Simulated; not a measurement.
# Ba3InFe2Mo2O12, PBE +U: a self-consistent calculation at fixed positions

Program: an electronic-structure code (development build), plane waves with its own PAW datasets. The cell is a crystal's, with a point defect. It was generated, and needn't be a real material.

## Input

Lengths are in Å, energies in eV and positions fractional. Keys for the starting density, mixing and convergence are left out.

```yaml
crystal:
  lattice:
    - [-4.071144, 0.125912, 3.960822]
    - [4.048975, 0.09128, 3.938653]
    - [-0.034632, 7.828197, 0.217192]
  atoms:
    - { symbol: Ba, position: [0.001922, 0.544997, 0.260303] }
    - { symbol: Ba, position: [0.500979, 0.008803, 0.738024] }
    - { symbol: In, position: [0.991983, 0.498413, 0.737938] }
    - { symbol: Ba, position: [0.510269, 0.99502, 0.241267] }
    - { symbol: Fe, position: [0.998998, 0.005236, 0.514178], spin: 4.0 }
    - { symbol: Fe, position: [0.505005, 0.512285, 0.967488], spin: -4.0 }
    - { symbol: Mo, position: [0.004739, 0.014293, 0.005452], spin: -2.0 }
    - { symbol: Mo, position: [0.469977, 0.494068, 0.490014], spin: 2.0 }
    - { symbol: O, position: [0.26051, 0.742069, 0.486061] }
    - { symbol: O, position: [0.759729, 0.267279, 0.019076] }
    - { symbol: O, position: [0.992809, 0.003042, 0.264849] }
    - { symbol: O, position: [0.485206, 0.500079, 0.750013] }
    - { symbol: O, position: [0.239937, 0.742265, 0.004742] }
    - { symbol: O, position: [0.734493, 0.224414, 0.489647] }
    - { symbol: O, position: [0.02064, 0.982987, 0.744563] }
    - { symbol: O, position: [0.489025, 0.493018, 0.277684] }
    - { symbol: O, position: [0.273796, 0.26667, 0.020386] }
    - { symbol: O, position: [0.738465, 0.729116, 0.523302] }
    - { symbol: O, position: [0.258621, 0.281774, 0.496829] }
    - { symbol: O, position: [0.755624, 0.75015, 0.007521] }
kpoints:
  mp_grid: { grid: [3, 3, 3], shift: [0.0, 0.0, 0.5] }
magnetization:
  spin_polarized: true
scf:
  occupations: { method: fermi_dirac, width: 0.0288 }
hamiltonian:
  pseudopotentials: { kind: paw }
  xc: pbe
  hubbard:
    sites: [{ species: Fe, l: d, u_eff: 6.5 }]
    projectors: all-electron-ortho-atomic
basis:
  ecutwfc: 420
```

## Result

- Free energy: -49130.0921 eV per cell, -2456.5046 eV per atom (its zero depends on the PAW datasets)
- Energy extrapolated to zero smearing: -49130.0871 eV per cell
- Valence electrons: 175
- k-points at the start of the run: 14
- Spin: collinear
- Total spin moment of the cell: about -0.9 μB

Electrons near each atom are the smooth valence density's integral over a sphere (radii in Å: Ba 1.40, In 1.40, Fe 1.40, Mo 1.40, O 0.95). The spheres may overlap, only waves up to 11 Å⁻¹ are summed, and the values aren't ionic charges. The spin moments are the program's own, from other spheres that don't overlap.

| Atom | Electrons | Spin moment, μB |
|---|---|---|
| Ba 1 | 7.50 | 0.00 |
| Ba 2 | 7.47 | 0.00 |
| In 3 | 11.28 | -0.01 |
| Ba 4 | 7.49 | 0.00 |
| Fe 5 | 16.18 | 3.17 |
| Fe 6 | 16.35 | -3.61 |
| Mo 7 | 12.89 | 0.11 |
| Mo 8 | 14.80 | 0.01 |
| O 9 | 5.78 | 0.01 |
| O 10 | 5.66 | -0.06 |
| O 11 | 5.71 | 0.00 |
| O 12 | 5.82 | -0.17 |
| O 13 | 5.68 | -0.06 |
| O 14 | 5.70 | 0.02 |
| O 15 | 5.71 | -0.02 |
| O 16 | 5.92 | -0.02 |
| O 17 | 5.69 | -0.08 |
| O 18 | 5.70 | 0.00 |
| O 19 | 5.93 | 0.01 |
| O 20 | 5.70 | -0.06 |

Long-wave Fourier components of the smooth valence density, as its integral over the cell times exp(-iG·r), in electrons:

| h k l | d, Å | Re | Im |
|---|---|---|---|
| 0 0 1 | 7.819 | -3.70 | 4.66 |
| 1 0 0 | 5.673 | 2.52 | -2.18 |
| 0 1 0 | 5.644 | -6.00 | 1.36 |
| 1 0 1 | 4.695 | -5.43 | 4.42 |
| 0 1 1 | 4.651 | -5.26 | -4.53 |
| 0 1 -1 | 4.505 | -4.40 | 6.36 |
| 1 0 -1 | 4.496 | -4.89 | -0.66 |
| 1 -1 0 | 4.060 | 39.9 | 1.94 |
| 1 1 0 | 3.945 | 40.0 | 4.47 |
| 0 0 2 | 3.909 | 38.7 | 0.58 |
| 1 -1 1 | 3.616 | 0.23 | -2.83 |
| 1 1 1 | 3.603 | 1.93 | -7.03 |
| 1 -1 -1 | 3.591 | -1.57 | -2.41 |
| 1 1 -1 | 3.447 | -3.57 | -1.69 |

This state isn't known to be the ground state.
